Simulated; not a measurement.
# Pt3In, HSE06 with spin-orbit coupling: a self-consistent calculation at fixed positions

Program: an electronic-structure code (development build), plane waves with its own PAW datasets. The cell is strained, with displaced atoms. It was generated, and needn't be a real material.

## Input

Lengths are in Å, energies in eV and positions fractional. Keys for the starting density, mixing and convergence are left out.

```yaml
crystal:
  lattice:
    - [4.045362, 0.016507, -0.009738]
    - [0.016507, 3.974031, 0.066537]
    - [-0.009738, 0.066537, 4.122466]
  atoms:
    - { symbol: Pt, position: [0.470638, 0.533001, 0.051253] }
    - { symbol: Pt, position: [0.944501, 0.440242, 0.490236] }
    - { symbol: Pt, position: [0.526339, 0.000427, 0.468612] }
    - { symbol: In, position: [0.997983, 0.120713, 0.970955] }
kpoints:
  mp_grid: { grid: [3, 3, 3], shift: [0, 0, 0] }
magnetization:
  noncollinear: true
  spin_orbit: true
scf:
  occupations: { method: cold, width: 0.097 }
hamiltonian:
  pseudopotentials: { kind: paw_fr }
  xc: hse06
basis:
  ecutwfc: 420
```

## Result

The hybrid ran on the mesh above. Its free energy and density were then corrected to a 5×5×5 mesh, by adding the change that a PBE run showed between the two meshes.

- Free energy: -43210.1280 eV per cell, -10802.5320 eV per atom (its zero depends on the PAW datasets)
- Valence electrons: 67
- k-points at the start of the run: 14
- Spin: spinor wavefunctions, with every site's spin moment under 0.01 μB

Electrons near each atom are the smooth valence density's integral over a sphere (radii in Å: Pt 1.40, In 1.40). The spheres may overlap, only waves up to 11 Å⁻¹ are summed, and the values aren't ionic charges.

| Atom | Electrons |
|---|---|
| Pt 1 | 17.14 |
| Pt 2 | 17.35 |
| Pt 3 | 17.14 |
| In 4 | 11.93 |

Long-wave Fourier components of the smooth valence density, as its integral over the cell times exp(-iG·r), in electrons:

| h k l | d, Å | Re | Im |
|---|---|---|---|
| 0 0 1 | 4.121 | -4.77 | -6.09 |
| 1 0 0 | 4.045 | -4.55 | 4.47 |
| 0 1 0 | 3.972 | -5.46 | -8.60 |
| 0 1 1 | 2.908 | -3.77 | 3.74 |
| 1 0 -1 | 2.894 | -2.27 | -13.1 |
| 1 0 1 | 2.880 | -2.40 | -0.99 |
| 1 1 0 | 2.846 | -2.30 | -10.2 |
| 1 -1 0 | 2.822 | -5.75 | 10.9 |
| 0 1 -1 | 2.814 | -6.27 | -1.72 |
| 1 1 1 | 2.364 | 26.8 | 0.15 |
| 1 -1 -1 | 2.358 | 27.0 | 5.02 |
| 1 1 -1 | 2.320 | 24.9 | -0.15 |
| 1 -1 1 | 2.300 | 27.1 | 5.73 |
| 0 0 2 | 2.060 | 22.7 | 1.09 |

This state isn't known to be the ground state.
